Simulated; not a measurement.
# Se4In4, a composed functional: a self-consistent calculation at fixed positions

Program: an electronic-structure code (development build), plane waves with its own PAW datasets. The cell is strained, with displaced atoms. It was generated, and needn't be a real material.

## Input

Lengths are in Å, energies in eV and positions fractional. Keys for the starting density, mixing and convergence are left out.

```yaml
crystal:
  lattice:
    - [11.104631, 0.041405, 0.077473]
    - [0.015442, 4.169286, 0.006182]
    - [0.2593, 0.007772, 4.672983]
  atoms:
    - { symbol: Se, position: [0.163869, 0.453172, 0.511653] }
    - { symbol: Se, position: [0.830905, 0.52811, 0.484435] }
    - { symbol: Se, position: [0.348563, 0.035182, 0.001734] }
    - { symbol: Se, position: [0.650364, 0.027624, 0.994574] }
    - { symbol: In, position: [0.37401, 0.48429, 0.67069] }
    - { symbol: In, position: [0.618145, 0.499362, 0.38119] }
    - { symbol: In, position: [0.118665, 0.006546, 0.892954] }
    - { symbol: In, position: [0.898966, 0.012304, 0.091143] }
kpoints:
  mp_grid: { grid: [2, 4, 4], shift: [0.5, 0.0, 0.5] }
magnetization:
  spin_polarized: false
scf:
  occupations: { method: gaussian, width: 0.0314 }
  lower_state_search: "off"
hamiltonian:
  pseudopotentials: { kind: paw }
  xc: { exchange: r2scan, correlation: pbe }
basis:
  ecutwfc: 500
```

## Result

- Free energy: -44360.6926 eV per cell, -5545.0866 eV per atom (its zero depends on the PAW datasets)
- Energy extrapolated to zero smearing: -44360.6926 eV per cell
- Valence electrons: 116
- k-points at the start of the run: 16
- Spin: not polarised

Electrons near each atom are the smooth valence density's integral over a sphere (radii in Å: Se 1.40, In 1.40). The spheres may overlap, only waves up to 11 Å⁻¹ are summed, and the values aren't ionic charges.

| Atom | Electrons |
|---|---|
| Se 1 | 15.13 |
| Se 2 | 15.10 |
| Se 3 | 15.15 |
| Se 4 | 15.01 |
| In 5 | 11.51 |
| In 6 | 11.40 |
| In 7 | 11.46 |
| In 8 | 11.32 |

Long-wave Fourier components of the smooth valence density, as its integral over the cell times exp(-iG·r), in electrons:

| h k l | d, Å | Re | Im |
|---|---|---|---|
| 1 0 0 | 11.083 | -1.36 | -1.26 |
| 2 0 0 | 5.542 | -18.2 | -0.95 |
| 0 0 1 | 4.671 | 4.10 | 2.79 |
| 1 0 1 | 4.404 | 11.4 | -3.27 |
| 1 0 -1 | 4.211 | -26.6 | -0.79 |
| 0 1 0 | 4.169 | 0.22 | -8.63 |
| 1 1 0 | 3.912 | -5.58 | 0.92 |
| 1 -1 0 | 3.893 | 6.42 | -2.83 |
| 3 0 0 | 3.694 | 2.31 | 1.26 |
| 2 0 1 | 3.687 | 5.17 | 1.29 |
| 2 0 -1 | 3.467 | 7.49 | 3.99 |
| 2 1 0 | 3.343 | 3.19 | 1.41 |
| 2 -1 0 | 3.320 | 9.53 | -2.25 |
| 0 1 1 | 3.115 | 66.7 | -3.83 |

This state isn't known to be the ground state.
